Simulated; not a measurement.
# O8P2Sb2, PBE: a self-consistent calculation at fixed positions

Program: an electronic-structure code (development build), plane waves with its own PAW datasets. The cell is a known structure type with other elements put in, then strained and with its atoms displaced. It was generated, and needn't be a real material.

## Input

Lengths are in Å, energies in eV and positions fractional. Keys for the starting density, mixing and convergence are left out.

```yaml
crystal:
  lattice:
    - [2.802846, 4.154401, -0.001149]
    - [2.655275, -4.055563, 0.045315]
    - [-0.052908, 0.037279, -6.598143]
  atoms:
    - { symbol: O, position: [0.685681, 0.781404, 0.749009] }
    - { symbol: O, position: [0.309894, 0.212163, 0.246313] }
    - { symbol: O, position: [0.785067, 0.716642, 0.252753] }
    - { symbol: O, position: [0.213093, 0.264303, 0.740967] }
    - { symbol: P, position: [0.35152, 0.647555, 0.746346] }
    - { symbol: P, position: [0.643919, 0.345894, 0.265093] }
    - { symbol: Sb, position: [0.984355, 0.973545, 0.992154] }
    - { symbol: Sb, position: [0.991876, 0.991238, 0.507083] }
    - { symbol: O, position: [0.244053, 0.752607, 0.943253] }
    - { symbol: O, position: [0.757873, 0.244514, 0.442488] }
    - { symbol: O, position: [0.746721, 0.250302, 0.048808] }
    - { symbol: O, position: [0.222298, 0.738826, 0.547343] }
kpoints:
  mp_grid: { grid: [4, 4, 3], shift: [0.5, 0.0, 0.0] }
magnetization:
  spin_polarized: false
scf:
  occupations: { method: fermi_dirac }
  lower_state_search: "off"
hamiltonian:
  pseudopotentials: { kind: paw }
  xc: pbe
basis:
  ecutwfc: 420
```

## Result

- Free energy: -19017.0438 eV per cell, -1584.7537 eV per atom (its zero depends on the PAW datasets)
- Energy extrapolated to zero smearing: -19017.0432 eV per cell
- Valence electrons: 88
- k-points at the start of the run: 24
- Spin: not polarised

Electrons near each atom are the smooth valence density's integral over a sphere (radii in Å: O 0.95, P 1.39, Sb 1.40). The spheres may overlap, only waves up to 11 Å⁻¹ are summed, and the values aren't ionic charges.

| Atom | Electrons |
|---|---|
| O 1 | 5.96 |
| O 2 | 5.90 |
| O 3 | 5.88 |
| O 4 | 5.85 |
| P 5 | 8.55 |
| P 6 | 9.06 |
| Sb 7 | 13.30 |
| Sb 8 | 13.49 |
| O 9 | 5.93 |
| O 10 | 6.01 |
| O 11 | 5.82 |
| O 12 | 5.88 |

Long-wave Fourier components of the smooth valence density, as the integral over the cell of the density times exp(-iG·r), in electrons:

| h k l | d, Å | Re | Im |
|---|---|---|---|
| 0 0 1 | 6.597 | -0.73 | 1.06 |
| 1 0 0 | 4.620 | 18.8 | 1.69 |
| 0 1 0 | 4.469 | 19.6 | 2.24 |
| 1 -1 0 | 4.103 | 17.2 | -1.84 |
| 1 0 -1 | 3.798 | -11.6 | -0.66 |
| 1 0 1 | 3.772 | 9.52 | 1.77 |
| 0 1 -1 | 3.734 | 10.4 | -0.05 |
| 0 1 1 | 3.666 | -9.66 | 2.19 |
| 1 -1 1 | 3.502 | -12.8 | 0.35 |
| 1 -1 -1 | 3.466 | 12.1 | -2.07 |
| 0 0 2 | 3.299 | 11.3 | 0.56 |
| 1 1 0 | 2.728 | 18.4 | 3.38 |
| 1 0 -2 | 2.694 | 20.5 | 1.40 |
| 0 1 -2 | 2.679 | 17.3 | 1.55 |

This state isn't known to be the ground state.
